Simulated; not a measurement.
# PtNa2Cl6, r2SCAN: a self-consistent calculation at fixed positions

Program: an electronic-structure code (development build), plane waves with its own PAW datasets. The cell is a known structure type with other elements put in, at an estimated volume. It was generated, and needn't be a real material.

## Input

Lengths are in Å, energies in eV and positions fractional. Keys for the starting density, mixing and convergence are left out.

```yaml
crystal:
  lattice:
    - [0.0, 4.640324, 4.640324]
    - [4.640324, 0.0, 4.640324]
    - [4.640324, 4.640324, 0.0]
  atoms:
    - { symbol: Pt, position: [0.0, 0.0, 0.0] }
    - { symbol: Na, position: [0.25, 0.25, 0.25] }
    - { symbol: Na, position: [0.75, 0.75, 0.75] }
    - { symbol: Cl, position: [0.7437, 0.2563, 0.2563] }
    - { symbol: Cl, position: [0.2563, 0.7437, 0.2563] }
    - { symbol: Cl, position: [0.2563, 0.7437, 0.7437] }
    - { symbol: Cl, position: [0.7437, 0.2563, 0.7437] }
    - { symbol: Cl, position: [0.2563, 0.2563, 0.7437] }
    - { symbol: Cl, position: [0.7437, 0.7437, 0.2563] }
kpoints:
  mp_grid: { grid: [4, 4, 4], shift: [0.0, 0.0, 0.0] }
magnetization:
  spin_polarized: false
scf:
  occupations: { method: fermi_dirac }
  lower_state_search: "off"
hamiltonian:
  pseudopotentials: { kind: paw }
  xc: r2scan
basis:
  ecutwfc: 500
```

## Result

- Free energy: -22025.9571 eV per cell, -2447.3286 eV per atom (its zero depends on the PAW datasets)
- Energy extrapolated to zero smearing: -22025.9566 eV per cell
- Valence electrons: 78
- k-points at the start of the run: 8
- Spin: not polarised

Electrons near each atom are the smooth valence density's integral over a sphere (radii in Å: Pt 1.40, Na 1.40, Cl 1.28). The spheres may overlap, only waves up to 11 Å⁻¹ are summed, and the values aren't ionic charges.

| Atom | Electrons |
|---|---|
| Pt 1 | 16.99 |
| Na 2 | 8.08 |
| Na 3 | 8.08 |
| Cl 4 | 6.22 |
| Cl 5 | 6.22 |
| Cl 6 | 6.22 |
| Cl 7 | 6.22 |
| Cl 8 | 6.22 |
| Cl 9 | 6.22 |

Long-wave Fourier components of the smooth valence density, as its integral over the cell times exp(-iG·r), in electrons:

| h k l | d, Å | Re | Im |
|---|---|---|---|
| 0 0 1 | 5.358 | 13.7 | 0.00 |
| 0 1 0 | 5.358 | 13.7 | 0.00 |
| 1 0 0 | 5.358 | 13.7 | 0.00 |
| 1 1 1 | 5.358 | 13.7 | 0.00 |
| 0 1 1 | 4.640 | 9.47 | 0.00 |
| 1 0 1 | 4.640 | 9.47 | 0.00 |
| 1 1 0 | 4.640 | 9.47 | 0.00 |
| 1 2 1 | 3.281 | 17.2 | 0.00 |
| 2 1 1 | 3.281 | 17.2 | 0.00 |
| 0 1 -1 | 3.281 | 17.2 | 0.00 |
| 1 0 -1 | 3.281 | 17.2 | 0.00 |
| 1 1 2 | 3.281 | 17.2 | 0.00 |
| 1 -1 0 | 3.281 | 17.2 | 0.00 |
| 0 1 2 | 2.798 | 10.3 | 0.00 |

This state isn't known to be the ground state.
